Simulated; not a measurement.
# O8Ag2La2Ti2, a composed functional: a self-consistent calculation at fixed positions

Program: an electronic-structure code (development build), plane waves with its own PAW datasets. The cell matches entry 1509434 of the Crystallography Open Database, at 1.034 times its volume per atom.

## Input

Lengths are in Å, energies in eV and positions fractional. Keys for the starting density, mixing and convergence are left out.

```yaml
crystal:
  lattice:
    - [3.789151, 0.0, 0.0]
    - [0.0, 3.789151, 0.0]
    - [0.0, 0.0, 13.424124]
  atoms:
    - { symbol: O, position: [0.0, 0.0, 0.241] }
    - { symbol: O, position: [0.5, 0.5, 0.241] }
    - { symbol: O, position: [0.5, 0.5, 0.759] }
    - { symbol: O, position: [0.0, 0.0, 0.759] }
    - { symbol: Ag, position: [0.0, 0.5, 0.5806] }
    - { symbol: Ag, position: [0.5, 0.0, 0.4194] }
    - { symbol: La, position: [0.0, 0.5, 0.8908] }
    - { symbol: La, position: [0.5, 0.0, 0.1092] }
    - { symbol: Ti, position: [0.0, 0.5, 0.276] }
    - { symbol: Ti, position: [0.5, 0.0, 0.724] }
    - { symbol: O, position: [0.0, 0.5, 0.077] }
    - { symbol: O, position: [0.5, 0.0, 0.923] }
    - { symbol: O, position: [0.0, 0.5, 0.404] }
    - { symbol: O, position: [0.5, 0.0, 0.596] }
kpoints:
  mp_grid: { grid: [5, 5, 2], shift: [0.5, 0.5, 0.5] }
magnetization:
  spin_polarized: false
scf:
  occupations: { method: fermi_dirac, width: 0.0854 }
  lower_state_search: "off"
hamiltonian:
  pseudopotentials: { kind: paw }
  xc: { exchange: r2scan, correlation: pbe }
basis:
  ecutwfc: 500
```

## Result

- Free energy: -37310.9900 eV per cell, -2665.0707 eV per atom (its zero depends on the PAW datasets)
- Energy extrapolated to zero smearing: -37310.9900 eV per cell
- Valence electrons: 132
- k-points at the start of the run: 6
- Spin: not polarised

Electrons near each atom are the smooth valence density's integral over a sphere (radii in Å: O 0.95, Ag 1.40, La 1.40, Ti 1.40). The spheres may overlap, only waves up to 11 Å⁻¹ are summed, and the values aren't ionic charges.

| Atom | Electrons |
|---|---|
| O 1 | 5.80 |
| O 2 | 5.80 |
| O 3 | 5.80 |
| O 4 | 5.80 |
| Ag 5 | 17.79 |
| Ag 6 | 17.79 |
| La 7 | 8.12 |
| La 8 | 8.12 |
| Ti 9 | 12.27 |
| Ti 10 | 12.27 |
| O 11 | 5.66 |
| O 12 | 5.66 |
| O 13 | 5.72 |
| O 14 | 5.72 |

Long-wave Fourier components of the smooth valence density, as its integral over the cell times exp(-iG·r), in electrons:

| h k l | d, Å | Re | Im |
|---|---|---|---|
| 0 0 1 | 13.424 | -18.1 | 0.00 |
| 0 0 2 | 6.712 | -10.4 | 0.00 |
| 0 0 3 | 4.475 | 0.98 | 0.00 |
| 0 1 1 | 3.647 | 0.00 | 5.92 |
| 0 1 -1 | 3.647 | 0.00 | -5.92 |
| 1 0 1 | 3.647 | 0.00 | -5.92 |
| 1 0 -1 | 3.647 | 0.00 | 5.92 |
| 0 0 4 | 3.356 | -0.25 | 0.00 |
| 0 1 2 | 3.300 | 0.00 | 7.94 |
| 0 1 -2 | 3.300 | 0.00 | -7.94 |
| 1 0 2 | 3.300 | 0.00 | -7.94 |
| 1 0 -2 | 3.300 | 0.00 | 7.94 |
| 0 1 3 | 2.892 | 0.00 | -26.1 |
| 0 1 -3 | 2.892 | 0.00 | 26.1 |

This state isn't known to be the ground state.
